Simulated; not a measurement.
# Pt2Pb2, a composed functional: a self-consistent calculation at fixed positions

Program: an electronic-structure code (development build), plane waves with its own PAW datasets. The cell is a known structure type with other elements put in, at an estimated volume. It was generated, and needn't be a real material.

## Input

Lengths are in Å, energies in eV and positions fractional. Keys for the starting density, mixing and convergence are left out.

```yaml
crystal:
  lattice:
    - [4.273061, 0.0, 0.0]
    - [-2.13653, 3.70058, 0.0]
    - [0.0, 0.0, 5.436641]
  atoms:
    - { symbol: Pt, position: [0.0, 0.0, 0.0] }
    - { symbol: Pt, position: [0.0, 0.0, 0.5] }
    - { symbol: Pb, position: [0.33333, 0.66667, 0.25] }
    - { symbol: Pb, position: [0.66666, 0.33333, 0.75] }
kpoints:
  mp_grid: { grid: [3, 3, 2], shift: [0, 0, 0] }
magnetization:
  spin_polarized: false
scf:
  occupations: { method: cold, width: 0.0189 }
hamiltonian:
  pseudopotentials: { kind: paw }
  xc:
    exchange: hjs_pbesol
    correlation: pbesol
    exx: { coeff: 0.296, omega: 0.154 }
basis:
  ecutwfc: 420
```

## Result

The hybrid ran on the mesh above. Its free energy and density were then corrected to a 5×5×4 mesh, by adding the change that a PBEsol run showed between the two meshes.

- Free energy: -48469.8334 eV per cell, -12117.4583 eV per atom (its zero depends on the PAW datasets)
- Valence electrons: 64
- k-points at the start of the run: 6
- Spin: not polarised

Electrons near each atom are the smooth valence density's integral over a sphere (radii in Å: Pt 1.40, Pb 1.40). The spheres may overlap, only waves up to 11 Å⁻¹ are summed, and the values aren't ionic charges.

| Atom | Electrons |
|---|---|
| Pt 1 | 17.13 |
| Pt 2 | 17.13 |
| Pb 3 | 12.10 |
| Pb 4 | 12.10 |

Long-wave Fourier components of the smooth valence density, as its integral over the cell times exp(-iG·r), in electrons:

| h k l | d, Å | Re | Im |
|---|---|---|---|
| 1 0 0 | 3.701 | 16.7 | 0.00 |
| 1 -1 0 | 3.701 | 16.7 | 0.00 |
| 0 1 0 | 3.701 | 16.7 | 0.00 |
| 1 0 1 | 3.059 | -13.2 | 0.00 |
| 1 0 -1 | 3.059 | 13.2 | 0.00 |
| 1 -1 1 | 3.059 | 13.2 | 0.00 |
| 1 -1 -1 | 3.059 | -13.2 | 0.00 |
| 0 1 1 | 3.059 | 13.2 | 0.00 |
| 0 1 -1 | 3.059 | -13.2 | 0.00 |
| 0 0 2 | 2.718 | 6.30 | 0.00 |
| 1 0 2 | 2.191 | 19.8 | 0.00 |
| 1 0 -2 | 2.191 | 19.8 | 0.00 |
| 1 -1 2 | 2.191 | 19.8 | 0.00 |
| 1 -1 -2 | 2.191 | 19.8 | 0.00 |

This state isn't known to be the ground state.
